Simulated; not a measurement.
# Dy4Pd12, PBE: a self-consistent calculation at fixed positions

Program: an electronic-structure code (development build), plane waves with its own PAW datasets. The cell is a slab in vacuum. It was generated, and needn't be a real material.

## Input

Lengths are in Å, energies in eV and positions fractional. Keys for the starting density, mixing and convergence are left out.

```yaml
crystal:
  lattice:
    - [4.158565, 0.0, 0.0]
    - [0.328187, 4.16994, 0.0]
    - [0.0, 0.0, 23.552818]
  atoms:
    - { symbol: Dy, position: [0.971802, 0.025941, 0.124354] }
    - { symbol: Dy, position: [0.978801, 0.042932, 0.285684] }
    - { symbol: Dy, position: [0.022533, 0.069616, 0.453999] }
    - { symbol: Dy, position: [0.049458, 0.066495, 0.614738] }
    - { symbol: Pd, position: [0.989678, 0.585302, 0.045065] }
    - { symbol: Pd, position: [0.022085, 0.505518, 0.210458] }
    - { symbol: Pd, position: [0.02456, 0.536982, 0.370942] }
    - { symbol: Pd, position: [0.03501, 0.541614, 0.539275] }
    - { symbol: Pd, position: [0.479531, 0.021735, 0.044553] }
    - { symbol: Pd, position: [0.484443, 0.017544, 0.204537] }
    - { symbol: Pd, position: [0.534188, 0.045462, 0.372301] }
    - { symbol: Pd, position: [0.54798, 0.043601, 0.537306] }
    - { symbol: Pd, position: [0.483391, 0.533685, 0.120884] }
    - { symbol: Pd, position: [0.535397, 0.537957, 0.293772] }
    - { symbol: Pd, position: [0.515881, 0.572842, 0.453461] }
    - { symbol: Pd, position: [0.560838, 0.603412, 0.618987] }
kpoints:
  mp_grid: { grid: [4, 4, 1], shift: [0.0, 0.0, 0.0] }
magnetization:
  spin_polarized: false
scf:
  occupations: { method: fermi_dirac }
  lower_state_search: "off"
hamiltonian:
  pseudopotentials: { kind: paw }
  xc: pbe
basis:
  ecutwfc: 420
```

## Result

- Free energy: -126088.4285 eV per cell, -7880.5268 eV per atom (its zero depends on the PAW datasets)
- Energy extrapolated to zero smearing: -126086.7221 eV per cell
- Valence electrons: 296
- k-points at the start of the run: 10
- Spin: not polarised

Electrons near each atom are the smooth valence density's integral over a sphere (radii in Å: Dy 1.40, Pd 1.40). The spheres may overlap, only waves up to 11 Å⁻¹ are summed, and the values aren't ionic charges.

| Atom | Electrons |
|---|---|
| Dy 1 | 18.15 |
| Dy 2 | 18.16 |
| Dy 3 | 18.11 |
| Dy 4 | 18.06 |
| Pd 5 | 17.24 |
| Pd 6 | 17.38 |
| Pd 7 | 17.38 |
| Pd 8 | 17.41 |
| Pd 9 | 17.22 |
| Pd 10 | 17.37 |
| Pd 11 | 17.39 |
| Pd 12 | 17.41 |
| Pd 13 | 17.36 |
| Pd 14 | 17.38 |
| Pd 15 | 17.35 |
| Pd 16 | 17.31 |

Long-wave Fourier components of the smooth valence density, as its integral over the cell times exp(-iG·r), in electrons:

| h k l | d, Å | Re | Im |
|---|---|---|---|
| 0 0 1 | 23.553 | -62.0 | -110 |
| 0 0 2 | 11.776 | 32.3 | -53.2 |
| 0 0 3 | 7.851 | -3.75 | -0.41 |
| 0 0 4 | 5.888 | -19.0 | -35.9 |
| 0 0 5 | 4.711 | 12.4 | -21.3 |
| 0 1 0 | 4.170 | 7.28 | 5.42 |
| 1 0 0 | 4.146 | 4.87 | 4.06 |
| 0 1 1 | 4.106 | -2.08 | 3.26 |
| 0 1 -1 | 4.106 | 2.56 | 5.54 |
| 1 0 1 | 4.083 | -0.05 | -5.62 |
| 1 0 -1 | 4.083 | -4.07 | -1.52 |
| 0 1 2 | 3.931 | 8.30 | 0.05 |
| 0 1 -2 | 3.931 | -3.55 | 11.1 |
| 0 0 6 | 3.925 | -14.1 | 2.61 |

This state isn't known to be the ground state.
